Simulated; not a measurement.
# Zr2Ge4, r2SCAN: a self-consistent calculation at fixed positions

Program: an electronic-structure code (development build), plane waves with its own PAW datasets. The cell is a known structure type with other elements put in, at an estimated volume. It was generated, and needn't be a real material.

## Input

Lengths are in Å, energies in eV and positions fractional. Keys for the starting density, mixing and convergence are left out.

```yaml
crystal:
  lattice:
    - [3.786365, 0.0, 0.0]
    - [1.893182, -7.44491, 0.0]
    - [0.0, 0.0, -3.751036]
  atoms:
    - { symbol: Zr, position: [0.106, 0.788, 0.75] }
    - { symbol: Zr, position: [0.894, 0.212, 0.25] }
    - { symbol: Ge, position: [0.75, 0.5, 0.75] }
    - { symbol: Ge, position: [0.25, 0.5, 0.25] }
    - { symbol: Ge, position: [0.441, 0.118, 0.75] }
    - { symbol: Ge, position: [0.559, 0.882, 0.25] }
kpoints:
  mp_grid: { grid: [5, 3, 5], shift: [0.5, 0.5, 0.5] }
magnetization:
  spin_polarized: false
scf:
  occupations: { method: fermi_dirac }
  lower_state_search: "off"
hamiltonian:
  pseudopotentials: { kind: paw }
  xc: r2scan
basis:
  ecutwfc: 500
```

## Result

- Free energy: -25605.4151 eV per cell, -4267.5692 eV per atom (its zero depends on the PAW datasets)
- Energy extrapolated to zero smearing: -25605.3859 eV per cell
- Valence electrons: 80
- k-points at the start of the run: 24
- Spin: not polarised

Electrons near each atom are the smooth valence density's integral over a sphere (radii in Å: Zr 1.40, Ge 1.40). The spheres may overlap, only waves up to 11 Å⁻¹ are summed, and the values aren't ionic charges.

| Atom | Electrons |
|---|---|
| Zr 1 | 10.13 |
| Zr 2 | 10.13 |
| Ge 3 | 13.14 |
| Ge 4 | 13.14 |
| Ge 5 | 13.24 |
| Ge 6 | 13.24 |

Long-wave Fourier components of the smooth valence density, as its integral over the cell times exp(-iG·r), in electrons:

| h k l | d, Å | Re | Im |
|---|---|---|---|
| 0 1 0 | 7.445 | -1.89 | 0.00 |
| 0 2 0 | 3.723 | 10.3 | 0.00 |
| 1 0 0 | 3.670 | -8.57 | 0.00 |
| 1 1 0 | 3.670 | -8.57 | 0.00 |
| 0 1 1 | 3.350 | 0.99 | 0.00 |
| 0 1 -1 | 3.350 | -0.99 | 0.00 |
| 1 2 0 | 3.010 | -13.5 | 0.00 |
| 1 -1 0 | 3.010 | -13.5 | 0.00 |
| 0 2 1 | 2.642 | 13.4 | 0.00 |
| 0 2 -1 | 2.642 | -13.4 | 0.00 |
| 1 0 1 | 2.623 | -5.30 | 0.00 |
| 1 0 -1 | 2.623 | 5.30 | 0.00 |
| 1 1 1 | 2.623 | 5.30 | 0.00 |
| 1 1 -1 | 2.623 | -5.30 | 0.00 |

This state isn't known to be the ground state.
